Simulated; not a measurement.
# CBr4, B3LYP: a self-consistent calculation at fixed positions

Program: an electronic-structure code (development build), plane waves with its own PAW datasets. The system is an isolated atom, molecule or cluster in a periodic box.

## Input

Lengths are in Å, energies in eV and positions fractional. Keys for the starting density, mixing and convergence are left out.

```yaml
crystal:
  lattice:
    - [13.644225, 0.0, 0.0]
    - [0.0, 14.204427, 0.0]
    - [0.0, 0.0, 14.270597]
  atoms:
    - { symbol: C, position: [0.506533583, 0.478054915, 0.488028233] }
    - { symbol: Br, position: [0.404052377, 0.388117136, 0.474519748] }
    - { symbol: Br, position: [0.595947623, 0.466461232, 0.386317528] }
    - { symbol: Br, position: [0.457106101, 0.611882864, 0.487241162] }
    - { symbol: Br, position: [0.572804776, 0.45960907, 0.613682472] }
kpoints:
  mp_grid: { grid: [1, 1, 1], shift: [0, 0, 0] }
magnetization:
  spin_polarized: false
scf:
  occupations: { method: fermi_dirac }
hamiltonian:
  pseudopotentials: { kind: paw }
  xc: b3lyp
basis:
  ecutwfc: 420
```

## Result

- Free energy: -11426.8166 eV per cell, -2285.3633 eV per atom (its zero depends on the PAW datasets)
- Valence electrons: 32
- k-points at the start of the run: 1
- Spin: not polarised

Electrons near each atom are the smooth valence density's integral over a sphere (radii in Å: C 1.06, Br 1.40). The spheres may overlap, only waves up to 11 Å⁻¹ are summed, and the values aren't ionic charges.

| Atom | Electrons |
|---|---|
| C 1 | 3.80 |
| Br 2 | 6.19 |
| Br 3 | 6.19 |
| Br 4 | 6.08 |
| Br 5 | 6.07 |

Long-wave Fourier components of the smooth valence density, as its integral over the cell times exp(-iG·r), in electrons:

| h k l | d, Å | Re | Im |
|---|---|---|---|
| 0 0 1 | 14.271 | -27.3 | -1.86 |
| 0 1 0 | 14.204 | -27.2 | -3.58 |
| 1 0 0 | 13.644 | -27.3 | 1.33 |
| 0 1 1 | 10.067 | 22.8 | 4.17 |
| 0 1 -1 | 10.067 | 23.1 | 1.22 |
| 1 0 1 | 9.862 | 23.3 | 1.49 |
| 1 0 -1 | 9.862 | 23.7 | -1.11 |
| 1 1 0 | 9.840 | 23.5 | 0.16 |
| 1 -1 0 | 9.840 | 23.0 | -4.80 |
| 1 1 1 | 8.101 | -19.6 | -1.67 |
| 1 1 -1 | 8.101 | -19.7 | -0.16 |
| 1 -1 1 | 8.101 | -19.8 | 1.39 |
| 1 -1 -1 | 8.101 | -19.8 | 3.84 |
| 0 0 2 | 7.135 | 16.7 | 3.27 |

This state isn't known to be the ground state.
